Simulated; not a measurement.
# O8Yb2Cr2, PBE: a self-consistent calculation at fixed positions

Program: an electronic-structure code (development build), plane waves with its own PAW datasets. The cell is a known structure type with other elements put in, then strained and with its atoms displaced. It was generated, and needn't be a real material.

## Input

Lengths are in Å, energies in eV and positions fractional. Keys for the starting density, mixing and convergence are left out.

```yaml
crystal:
  lattice:
    - [-3.460133, 3.462128, 3.060417]
    - [3.45525, -3.420769, 3.007887]
    - [3.498524, 3.459478, -3.013476]
  atoms:
    - { symbol: O, position: [0.784749, 0.348134, 0.073013] }
    - { symbol: O, position: [0.782827, 0.717284, 0.442064] }
    - { symbol: O, position: [0.217562, 0.264798, 0.536967] }
    - { symbol: O, position: [0.216844, 0.664435, 0.93921] }
    - { symbol: Yb, position: [0.134672, 0.87614, 0.247618] }
    - { symbol: Yb, position: [0.861956, 0.126778, 0.747959] }
    - { symbol: O, position: [0.644117, 0.182863, 0.45484] }
    - { symbol: O, position: [0.23841, 0.191176, 0.052291] }
    - { symbol: O, position: [0.364483, 0.805082, 0.541015] }
    - { symbol: O, position: [0.768583, 0.816163, 0.961288] }
    - { symbol: Cr, position: [0.610846, 0.355261, 0.247074] }
    - { symbol: Cr, position: [0.393567, 0.634666, 0.746772] }
kpoints:
  mp_grid: { grid: [4, 4, 4], shift: [0.5, 0.5, 0.0] }
magnetization:
  spin_polarized: false
scf:
  occupations: { method: fermi_dirac }
  lower_state_search: "off"
hamiltonian:
  pseudopotentials: { kind: paw }
  xc: pbe
basis:
  ecutwfc: 420
```

## Result

- Free energy: -38892.8510 eV per cell, -3241.0709 eV per atom (its zero depends on the PAW datasets)
- Energy extrapolated to zero smearing: -38892.6989 eV per cell
- Valence electrons: 124
- k-points at the start of the run: 32
- Spin: not polarised

Electrons near each atom are the smooth valence density's integral over a sphere (radii in Å: O 0.95, Yb 1.40, Cr 1.40). The spheres may overlap, only waves up to 11 Å⁻¹ are summed, and the values aren't ionic charges.

| Atom | Electrons |
|---|---|
| O 1 | 5.79 |
| O 2 | 5.70 |
| O 3 | 5.69 |
| O 4 | 5.70 |
| Yb 5 | 22.46 |
| Yb 6 | 22.40 |
| O 7 | 5.76 |
| O 8 | 5.71 |
| O 9 | 5.74 |
| O 10 | 5.71 |
| Cr 11 | 16.12 |
| Cr 12 | 15.53 |

Long-wave Fourier components of the smooth valence density, as its integral over the cell times exp(-iG·r), in electrons:

| h k l | d, Å | Re | Im |
|---|---|---|---|
| 0 0 1 | 4.933 | -0.51 | -1.65 |
| 1 -1 0 | 4.878 | -2.61 | -0.31 |
| 1 0 0 | 4.594 | 7.02 | 0.63 |
| 1 0 -1 | 4.576 | 16.7 | 0.52 |
| 0 1 0 | 4.568 | 14.2 | -0.49 |
| 0 1 -1 | 4.532 | -8.32 | 1.02 |
| 1 -1 -1 | 3.477 | 60.1 | -0.94 |
| 1 -1 1 | 3.460 | -58.2 | -1.47 |
| 1 1 -1 | 3.034 | 2.86 | -0.12 |
| 1 0 1 | 2.782 | -1.42 | -0.68 |
| 0 1 1 | 2.780 | 1.09 | 0.15 |
| 1 0 -2 | 2.770 | -1.87 | -1.15 |
| 2 -1 -1 | 2.764 | -1.65 | 3.13 |
| 2 -1 0 | 2.764 | -3.08 | -2.26 |

This state isn't known to be the ground state.
